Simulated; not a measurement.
# Ge2Fe2Dy, r2SCAN +U: a self-consistent calculation at fixed positions

Program: an electronic-structure code (development build), plane waves with its own PAW datasets. The cell is strained, with displaced atoms. It was generated, and needn't be a real material.

## Input

Lengths are in Å, energies in eV and positions fractional. Keys for the starting density, mixing and convergence are left out.

```yaml
crystal:
  lattice:
    - [0.012911, 4.094264, 0.015978]
    - [4.092611, 0.012911, -0.01655]
    - [2.074612, 2.032491, -5.379339]
  atoms:
    - { symbol: Ge, position: [0.37361, 0.426896, 0.227645], spin: 0.0 }
    - { symbol: Ge, position: [0.625078, 0.583865, 0.781369], spin: 0.0 }
    - { symbol: Fe, position: [0.765935, 0.246327, 0.465185], spin: 4.0 }
    - { symbol: Fe, position: [0.237476, 0.763615, 0.503325], spin: 4.0 }
    - { symbol: Dy, position: [0.001186, 0.958127, 0.031731], spin: 5.0 }
kpoints:
  mp_grid: { grid: [5, 5, 4], shift: [0.5, 0.5, 0.0] }
magnetization:
  spin_polarized: true
scf:
  occupations: { method: fermi_dirac }
  lower_state_search: full
hamiltonian:
  pseudopotentials: { kind: paw }
  xc: r2scan
  hubbard:
    projectors: all-electron-ortho-atomic
    sites:
      - { species: Dy, l: f, u_eff: 6.88 }
      - { species: Fe, l: d, u_eff: 6.64 }
basis:
  ecutwfc: 500
```

## Result

- Free energy: -28192.2546 eV per cell, -5638.4509 eV per atom (its zero depends on the PAW datasets)
- Energy extrapolated to zero smearing: -28192.2331 eV per cell
- Valence electrons: 80
- k-points at the start of the run: 51
- Spin: collinear
- Total spin moment of the cell: about 5.0 μB

Electrons near each atom are the smooth valence density's integral over a sphere (radii in Å: Ge 1.40, Fe 1.40, Dy 1.40). The spheres may overlap, only waves up to 11 Å⁻¹ are summed, and the values aren't ionic charges. The spin moments are the program's own, from other spheres that don't overlap.

| Atom | Electrons | Spin moment, μB |
|---|---|---|
| Ge 1 | 13.39 | -0.02 |
| Ge 2 | 13.19 | -0.03 |
| Fe 3 | 15.58 | -2.78 |
| Fe 4 | 15.55 | 2.78 |
| Dy 5 | 17.72 | 5.07 |

Long-wave Fourier components of the smooth valence density, as its integral over the cell times exp(-iG·r), in electrons:

| h k l | d, Å | Re | Im |
|---|---|---|---|
| 0 0 1 | 5.379 | -7.61 | -6.31 |
| 1 0 0 | 3.836 | 1.37 | -0.19 |
| 0 1 1 | 3.835 | -3.47 | 1.47 |
| 1 0 1 | 3.816 | -3.00 | -2.50 |
| 0 1 0 | 3.815 | -3.92 | 4.40 |
| 1 1 1 | 2.904 | 8.53 | -1.69 |
| 1 -1 0 | 2.885 | 7.48 | -3.00 |
| 1 0 -1 | 2.708 | 17.5 | 3.08 |
| 0 1 2 | 2.708 | 29.9 | -1.65 |
| 0 0 2 | 2.689 | 13.7 | 0.64 |
| 1 0 2 | 2.687 | 15.1 | -5.58 |
| 0 1 -1 | 2.686 | 17.4 | 4.90 |
| 1 1 2 | 2.555 | 31.7 | 1.51 |
| 1 1 0 | 2.555 | 36.3 | 1.74 |

This state isn't known to be the ground state. An open f shell has many self-consistent states, and a run often ends in a higher one.
